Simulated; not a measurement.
# Fe4Cl4O4, PBE +U: a self-consistent calculation at fixed positions

Program: an electronic-structure code (development build), plane waves with its own PAW datasets. The cell matches entry 1010645 of the Crystallography Open Database, at 0.971 times its volume per atom.

## Input

Lengths are in Å, energies in eV and positions fractional. Keys for the starting density, mixing and convergence are left out.

```yaml
crystal:
  lattice:
    - [3.71312983, 7.57478485, 0.0]
    - [0.0, 7.57478485, 3.26755425]
    - [3.71312983, 0.0, 3.26755425]
  atoms:
    - { symbol: Fe, position: [0.2985, 0.7985, 0.7015] }
    - { symbol: Fe, position: [0.7985, 0.2985, 0.2015] }
    - { symbol: Fe, position: [0.2015, 0.7015, 0.2985] }
    - { symbol: Fe, position: [0.7015, 0.2015, 0.7985] }
    - { symbol: Cl, position: [0.1525, 0.1525, 0.8475] }
    - { symbol: Cl, position: [0.6525, 0.6525, 0.3475] }
    - { symbol: Cl, position: [0.3475, 0.3475, 0.1525] }
    - { symbol: Cl, position: [0.8475, 0.8475, 0.6525] }
    - { symbol: O, position: [0.4585, 0.4585, 0.5415] }
    - { symbol: O, position: [0.9585, 0.9585, 0.0415] }
    - { symbol: O, position: [0.0415, 0.0415, 0.4585] }
    - { symbol: O, position: [0.5415, 0.5415, 0.9585] }
kpoints:
  mp_grid: { grid: [4, 4, 4], shift: [0.5, 0.0, 0.5] }
magnetization:
  spin_polarized: true
scf:
  occupations: { method: fermi_dirac, width: 0.0791 }
hamiltonian:
  pseudopotentials: { kind: paw }
  xc: pbe
  hubbard:
    projectors: all-electron-ortho-atomic
    sites: [{ species: Fe, l: d, u_eff: 4.43 }]
basis:
  ecutwfc: 420
```

## Result

- Free energy: -24502.1227 eV per cell, -2041.8436 eV per atom (its zero depends on the PAW datasets)
- Energy extrapolated to zero smearing: -24502.1227 eV per cell
- Valence electrons: 116
- k-points at the start of the run: 32 (the crystal's symmetry wasn't imposed)
- Spin: collinear
- Total spin moment of the cell: about 0.0 μB

Electrons near each atom are the smooth valence density's integral over a sphere (radii in Å: Fe 1.40, Cl 1.28, O 0.95). The spheres may overlap, only waves up to 11 Å⁻¹ are summed, and the values aren't ionic charges. The spin moments are the program's own, from other spheres that don't overlap.

| Atom | Electrons | Spin moment, μB |
|---|---|---|
| Fe 1 | 16.17 | 3.66 |
| Fe 2 | 16.17 | -3.66 |
| Fe 3 | 16.17 | -3.66 |
| Fe 4 | 16.17 | 3.66 |
| Cl 5 | 6.33 | 0.00 |
| Cl 6 | 6.33 | 0.00 |
| Cl 7 | 6.33 | 0.00 |
| Cl 8 | 6.33 | 0.00 |
| O 9 | 5.80 | 0.00 |
| O 10 | 5.80 | 0.00 |
| O 11 | 5.80 | 0.00 |
| O 12 | 5.80 | 0.00 |

Long-wave Fourier components of the smooth valence density, as its integral over the cell times exp(-iG·r), in electrons:

| h k l | d, Å | Re | Im |
|---|---|---|---|
| 1 1 0 | 7.575 | 60.0 | 0.00 |
| 2 2 0 | 3.787 | 13.1 | 0.00 |
| 0 1 -1 | 3.334 | 0.00 | -32.5 |
| 2 1 1 | 3.334 | 0.00 | -32.5 |
| 1 0 -1 | 3.000 | 0.00 | 21.2 |
| 1 2 1 | 3.000 | 0.00 | 21.2 |
| 1 2 -1 | 2.651 | 0.00 | -17.8 |
| 3 2 1 | 2.651 | 0.00 | -17.8 |
| 3 3 0 | 2.525 | -1.28 | 0.00 |
| 2 1 -1 | 2.474 | 0.00 | 57.0 |
| 2 3 1 | 2.474 | 0.00 | 57.0 |
| 1 -1 0 | 2.453 | -14.1 | 0.00 |
| 1 1 2 | 2.453 | -14.1 | 0.00 |
| 0 0 2 | 2.334 | -21.3 | 0.00 |

This state isn't known to be the ground state.
